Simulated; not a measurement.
# Pt2Cl10, PBE: a self-consistent calculation at fixed positions

Program: an electronic-structure code (development build), plane waves with its own PAW datasets. The cell is a known structure type with other elements put in, then strained and with its atoms displaced. It was generated, and needn't be a real material.

## Input

Lengths are in Å, energies in eV and positions fractional. Keys for the starting density, mixing and convergence are left out.

```yaml
crystal:
  lattice:
    - [7.015448, -0.003451, 0.010199]
    - [-0.003715, 7.533439, -0.000834]
    - [0.009001, -0.000684, 6.184939]
  atoms:
    - { symbol: Pt, position: [0.723491, 0.257355, 0.18637] }
    - { symbol: Pt, position: [0.262145, 0.74696, 0.847417] }
    - { symbol: Cl, position: [0.701656, 0.933379, 0.195707] }
    - { symbol: Cl, position: [0.752442, 0.527961, 0.174784] }
    - { symbol: Cl, position: [0.275518, 0.028047, 0.79226] }
    - { symbol: Cl, position: [0.231891, 0.426457, 0.858295] }
    - { symbol: Cl, position: [0.492815, 0.251563, 0.361081] }
    - { symbol: Cl, position: [0.999763, 0.283476, 0.327886] }
    - { symbol: Cl, position: [0.96673, 0.74074, 0.686318] }
    - { symbol: Cl, position: [0.519029, 0.726583, 0.61695] }
    - { symbol: Cl, position: [0.769243, 0.198871, 0.806763] }
    - { symbol: Cl, position: [0.239126, 0.741439, 0.180672] }
kpoints:
  mp_grid: { grid: [3, 3, 3], shift: [0.0, 0.0, 0.0] }
magnetization:
  spin_polarized: false
scf:
  occupations: { method: fermi_dirac }
  lower_state_search: "off"
hamiltonian:
  pseudopotentials: { kind: paw }
  xc: pbe
basis:
  ecutwfc: 420
```

## Result

- Free energy: -35839.2077 eV per cell, -2986.6006 eV per atom (its zero depends on the PAW datasets)
- Energy extrapolated to zero smearing: -35839.0215 eV per cell
- Valence electrons: 106
- k-points at the start of the run: 14
- Spin: not polarised

Electrons near each atom are the smooth valence density's integral over a sphere (radii in Å: Pt 1.40, Cl 1.28). The spheres may overlap, only waves up to 11 Å⁻¹ are summed, and the values aren't ionic charges.

| Atom | Electrons |
|---|---|
| Pt 1 | 17.81 |
| Pt 2 | 17.36 |
| Cl 3 | 6.13 |
| Cl 4 | 6.46 |
| Cl 5 | 6.30 |
| Cl 6 | 6.13 |
| Cl 7 | 6.62 |
| Cl 8 | 6.27 |
| Cl 9 | 6.10 |
| Cl 10 | 6.13 |
| Cl 11 | 6.08 |
| Cl 12 | 6.36 |

Long-wave Fourier components of the smooth valence density, as its integral over the cell times exp(-iG·r), in electrons:

| h k l | d, Å | Re | Im |
|---|---|---|---|
| 0 1 0 | 7.533 | -1.92 | 0.17 |
| 1 0 0 | 7.015 | -4.79 | 1.43 |
| 0 0 1 | 6.185 | 16.4 | -2.14 |
| 1 -1 0 | 5.136 | -34.5 | 0.18 |
| 1 1 0 | 5.131 | 27.9 | 0.82 |
| 0 1 -1 | 4.781 | 25.5 | -1.36 |
| 0 1 1 | 4.780 | -27.7 | 6.09 |
| 1 0 1 | 4.646 | 32.8 | -1.19 |
| 1 0 -1 | 4.633 | -30.2 | -7.58 |
| 1 -1 1 | 3.956 | -17.5 | 4.26 |
| 1 1 1 | 3.953 | 14.1 | 1.05 |
| 1 -1 -1 | 3.947 | -12.7 | -3.01 |
| 1 1 -1 | 3.945 | 12.8 | 3.05 |
| 0 2 0 | 3.767 | -35.4 | 1.67 |

This state isn't known to be the ground state.
